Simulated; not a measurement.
# V2MnBa3O9, r2SCAN: a self-consistent calculation at fixed positions

Program: an electronic-structure code (development build), plane waves with its own PAW datasets. The cell is a known structure type with other elements put in, then strained and with its atoms displaced. It was generated, and needn't be a real material.

## Input

Lengths are in Å, energies in eV and positions fractional. Keys for the starting density, mixing and convergence are left out.

```yaml
crystal:
  lattice:
    - [2.843321, 4.857068, -0.034392]
    - [-3.078443, 4.992822, 0.043695]
    - [-0.095971, 0.006602, 7.027247]
  atoms:
    - { symbol: V, position: [0.305007, 0.338662, 0.183776] }
    - { symbol: V, position: [0.680525, 0.662969, 0.849668] }
    - { symbol: Mn, position: [0.007232, 0.005484, 0.514246] }
    - { symbol: Ba, position: [0.007247, 0.990312, 0.991746] }
    - { symbol: Ba, position: [0.306749, 0.317837, 0.682067] }
    - { symbol: Ba, position: [0.628192, 0.685388, 0.323116] }
    - { symbol: O, position: [0.526061, 0.467505, 0.004574] }
    - { symbol: O, position: [0.010771, 0.462362, 0.022685] }
    - { symbol: O, position: [0.495636, 0.000727, 0.010672] }
    - { symbol: O, position: [0.194308, 0.157259, 0.325997] }
    - { symbol: O, position: [0.687266, 0.156006, 0.321] }
    - { symbol: O, position: [0.205881, 0.658478, 0.295139] }
    - { symbol: O, position: [0.362232, 0.818703, 0.6662] }
    - { symbol: O, position: [0.827124, 0.816069, 0.681565] }
    - { symbol: O, position: [0.810041, 0.346595, 0.668823] }
kpoints:
  mp_grid: { grid: [4, 4, 3], shift: [0.0, 0.0, 0.5] }
magnetization:
  spin_polarized: false
scf:
  occupations: { method: fermi_dirac, width: 0.0179 }
  lower_state_search: "off"
hamiltonian:
  pseudopotentials: { kind: paw }
  xc: r2scan
basis:
  ecutwfc: 500
```

## Result

- Free energy: -32762.6445 eV per cell, -2184.1763 eV per atom (its zero depends on the PAW datasets)
- Energy extrapolated to zero smearing: -32762.6414 eV per cell
- Valence electrons: 125
- k-points at the start of the run: 26
- Spin: not polarised

Electrons near each atom are the smooth valence density's integral over a sphere (radii in Å: V 1.40, Mn 1.40, Ba 1.40, O 0.95). The spheres may overlap, only waves up to 11 Å⁻¹ are summed, and the values aren't ionic charges.

| Atom | Electrons |
|---|---|
| V 1 | 13.28 |
| V 2 | 12.58 |
| Mn 3 | 14.36 |
| Ba 4 | 7.40 |
| Ba 5 | 7.38 |
| Ba 6 | 7.43 |
| O 7 | 5.64 |
| O 8 | 5.73 |
| O 9 | 5.65 |
| O 10 | 5.72 |
| O 11 | 5.60 |
| O 12 | 5.67 |
| O 13 | 5.64 |
| O 14 | 5.65 |
| O 15 | 5.61 |

Long-wave Fourier components of the smooth valence density, as its integral over the cell times exp(-iG·r), in electrons:

| h k l | d, Å | Re | Im |
|---|---|---|---|
| 0 0 1 | 7.025 | 1.30 | -1.42 |
| 0 1 0 | 5.178 | 2.18 | -1.41 |
| 1 0 0 | 4.968 | 1.15 | -1.68 |
| 1 1 0 | 4.921 | -0.29 | -4.60 |
| 0 1 1 | 4.217 | -30.7 | 1.33 |
| 0 1 -1 | 4.121 | -3.04 | -0.92 |
| 1 0 -1 | 4.099 | 3.53 | -0.56 |
| 1 1 1 | 4.032 | -2.71 | 1.15 |
| 1 1 -1 | 4.029 | -30.3 | 0.80 |
| 1 0 1 | 4.015 | -30.8 | 3.91 |
| 0 0 2 | 3.513 | -2.90 | -3.51 |
| 1 -1 0 | 2.958 | 22.6 | 2.43 |
| 0 1 2 | 2.940 | 4.12 | -0.56 |
| 1 2 0 | 2.928 | 22.1 | 1.27 |

This state isn't known to be the ground state.
